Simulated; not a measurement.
# Si5N4O6LiB, PBE: a self-consistent calculation at fixed positions

Program: an electronic-structure code (development build), plane waves with its own PAW datasets. The cell is a stack of two films. It was generated, and needn't be a real material.

## Input

Lengths are in Å, energies in eV and positions fractional. Keys for the starting density, mixing and convergence are left out.

```yaml
crystal:
  lattice:
    - [5.070283, 0.00759, -0.006711]
    - [2.29383, 4.403079, -0.008833]
    - [-0.012826, -0.01278, 9.661635]
  atoms:
    - { symbol: Si, position: [0.236508, 0.928744, 0.409737] }
    - { symbol: Si, position: [0.574933, 0.880584, 0.104814] }
    - { symbol: Si, position: [0.887263, 0.568419, 0.41047] }
    - { symbol: Si, position: [0.925872, 0.230163, 0.102535] }
    - { symbol: "N", position: [0.253741, 0.991955, 0.201355] }
    - { symbol: "N", position: [0.566853, 0.805332, 0.509376] }
    - { symbol: "N", position: [0.810119, 0.548735, 0.201799] }
    - { symbol: "N", position: [0.014137, 0.239434, 0.505989] }
    - { symbol: O, position: [0.10905, 0.695524, 0.435576] }
    - { symbol: O, position: [0.706447, 0.09903, 0.13483] }
    - { symbol: Li, position: [0.116504, 0.456517, 0.731315] }
    - { symbol: B, position: [0.46175, 0.779426, 0.647869] }
    - { symbol: O, position: [0.799146, 0.267234, 0.700155] }
    - { symbol: O, position: [0.677992, 0.404318, 0.905396] }
    - { symbol: O, position: [0.073726, 0.821211, 0.844223] }
    - { symbol: O, position: [0.503248, 0.031615, 0.805097] }
    - { symbol: Si, position: [0.408215, 0.81263, 0.895289] }
kpoints:
  mp_grid: { grid: [4, 4, 2], shift: [0.0, 0.5, 0.0] }
magnetization:
  spin_polarized: false
scf:
  occupations: { method: fermi_dirac }
  lower_state_search: "off"
hamiltonian:
  pseudopotentials: { kind: paw }
  xc: pbe
basis:
  ecutwfc: 420
```

## Result

- Free energy: -8477.0691 eV per cell, -498.6511 eV per atom (its zero depends on the PAW datasets)
- Energy extrapolated to zero smearing: -8477.0405 eV per cell
- Valence electrons: 82
- k-points at the start of the run: 16
- Spin: not polarised

Electrons near each atom are the smooth valence density's integral over a sphere (radii in Å: Si 1.40, N 1.02, O 0.95, Li 1.40, B 1.15). The spheres may overlap, only waves up to 11 Å⁻¹ are summed, and the values aren't ionic charges.

| Atom | Electrons |
|---|---|
| Si 1 | 5.66 |
| Si 2 | 5.89 |
| Si 3 | 5.75 |
| Si 4 | 5.51 |
| N 5 | 5.08 |
| N 6 | 5.26 |
| N 7 | 5.12 |
| N 8 | 5.03 |
| O 9 | 6.05 |
| O 10 | 6.07 |
| Li 11 | 2.70 |
| B 12 | 2.70 |
| O 13 | 5.20 |
| O 14 | 5.50 |
| O 15 | 5.57 |
| O 16 | 5.64 |
| Si 17 | 5.31 |

Long-wave Fourier components of the smooth valence density, as its integral over the cell times exp(-iG·r), in electrons:

| h k l | d, Å | Re | Im |
|---|---|---|---|
| 0 0 1 | 9.662 | 0.53 | 2.92 |
| 0 0 2 | 4.831 | -3.12 | 2.34 |
| 1 0 0 | 4.493 | 2.97 | 8.36 |
| 0 1 0 | 4.400 | 7.72 | 2.83 |
| 1 1 0 | 4.291 | 3.08 | -12.2 |
| 1 0 -1 | 4.076 | -7.51 | 11.6 |
| 1 0 1 | 4.072 | -8.23 | 3.12 |
| 0 1 -1 | 4.008 | 0.99 | -4.28 |
| 0 1 1 | 4.000 | 7.38 | -6.36 |
| 1 1 -1 | 3.927 | 7.21 | -1.01 |
| 1 1 1 | 3.916 | 2.79 | 8.76 |
| 1 0 -2 | 3.292 | -7.83 | -3.72 |
| 1 0 2 | 3.288 | 9.80 | 1.35 |
| 0 1 -2 | 3.257 | 6.42 | 8.78 |

This state isn't known to be the ground state.
